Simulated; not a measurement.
# Eu2Ir2In8, a composed functional: a self-consistent calculation at fixed positions

Program: an electronic-structure code (development build), plane waves with its own PAW datasets. The cell is strained, with displaced atoms. It was generated, and needn't be a real material.

## Input

Lengths are in Å, energies in eV and positions fractional. Keys for the starting density, mixing and convergence are left out.

```yaml
crystal:
  lattice:
    - [4.570209, 0.012367, 0.009973]
    - [2.261981, -8.54638, 0.021459]
    - [-0.015971, 0.014109, -7.372227]
  atoms:
    - { symbol: Eu, position: [0.365178, 0.241365, 0.760641] }
    - { symbol: Eu, position: [0.641139, 0.74645, 0.257447] }
    - { symbol: Ir, position: [0.703999, 0.552423, 0.747053] }
    - { symbol: Ir, position: [0.277239, 0.438763, 0.273097] }
    - { symbol: In, position: [0.203635, 0.624644, 0.947444] }
    - { symbol: In, position: [0.815556, 0.360338, 0.448305] }
    - { symbol: In, position: [0.835187, 0.371529, 0.02622] }
    - { symbol: In, position: [0.156168, 0.616247, 0.529565] }
    - { symbol: In, position: [0.568687, 0.869321, 0.748984] }
    - { symbol: In, position: [0.422827, 0.131026, 0.241418] }
    - { symbol: In, position: [0.976056, 0.013648, 0.009238] }
    - { symbol: In, position: [0.965524, 0.978046, 0.51181] }
kpoints:
  mp_grid: { grid: [4, 2, 3], shift: [0.0, 0.5, 0.5] }
magnetization:
  spin_polarized: false
scf:
  occupations: { method: gaussian, width: 0.0143 }
  lower_state_search: standard
hamiltonian:
  pseudopotentials: { kind: paw }
  xc: { exchange: r2scan, correlation: pbesol }
basis:
  ecutwfc: 500
```

## Result

- Free energy: -86462.6551 eV per cell, -7205.2213 eV per atom (its zero depends on the PAW datasets)
- Energy extrapolated to zero smearing: -86462.6542 eV per cell
- Valence electrons: 172
- k-points at the start of the run: 12
- Spin: not polarised

Electrons near each atom are the smooth valence density's integral over a sphere (radii in Å: Eu 1.40, Ir 1.40, In 1.40). The spheres may overlap, only waves up to 11 Å⁻¹ are summed, and the values aren't ionic charges.

| Atom | Electrons |
|---|---|
| Eu 1 | 14.67 |
| Eu 2 | 14.65 |
| Ir 3 | 16.06 |
| Ir 4 | 16.13 |
| In 5 | 11.52 |
| In 6 | 11.58 |
| In 7 | 11.59 |
| In 8 | 11.72 |
| In 9 | 11.50 |
| In 10 | 11.50 |
| In 11 | 11.43 |
| In 12 | 11.44 |

Long-wave Fourier components of the smooth valence density, as its integral over the cell times exp(-iG·r), in electrons:

| h k l | d, Å | Re | Im |
|---|---|---|---|
| 0 1 0 | 8.552 | -22.5 | -1.63 |
| 0 0 1 | 7.372 | -1.66 | 0.66 |
| 0 1 -1 | 5.595 | 8.70 | -3.78 |
| 0 1 1 | 5.573 | -3.61 | -3.17 |
| 1 0 0 | 4.421 | -3.25 | 2.99 |
| 1 1 0 | 4.409 | -8.90 | 3.10 |
| 0 2 0 | 4.276 | 11.6 | 0.09 |
| 1 0 -1 | 3.797 | 4.72 | 0.72 |
| 1 1 -1 | 3.793 | -5.87 | -7.26 |
| 1 0 1 | 3.786 | -7.58 | -3.31 |
| 1 1 1 | 3.776 | 9.19 | -3.24 |
| 0 2 -1 | 3.705 | -8.28 | -6.83 |
| 0 2 1 | 3.693 | 5.84 | -2.91 |
| 0 0 2 | 3.686 | -15.1 | 6.92 |

This state isn't known to be the ground state.
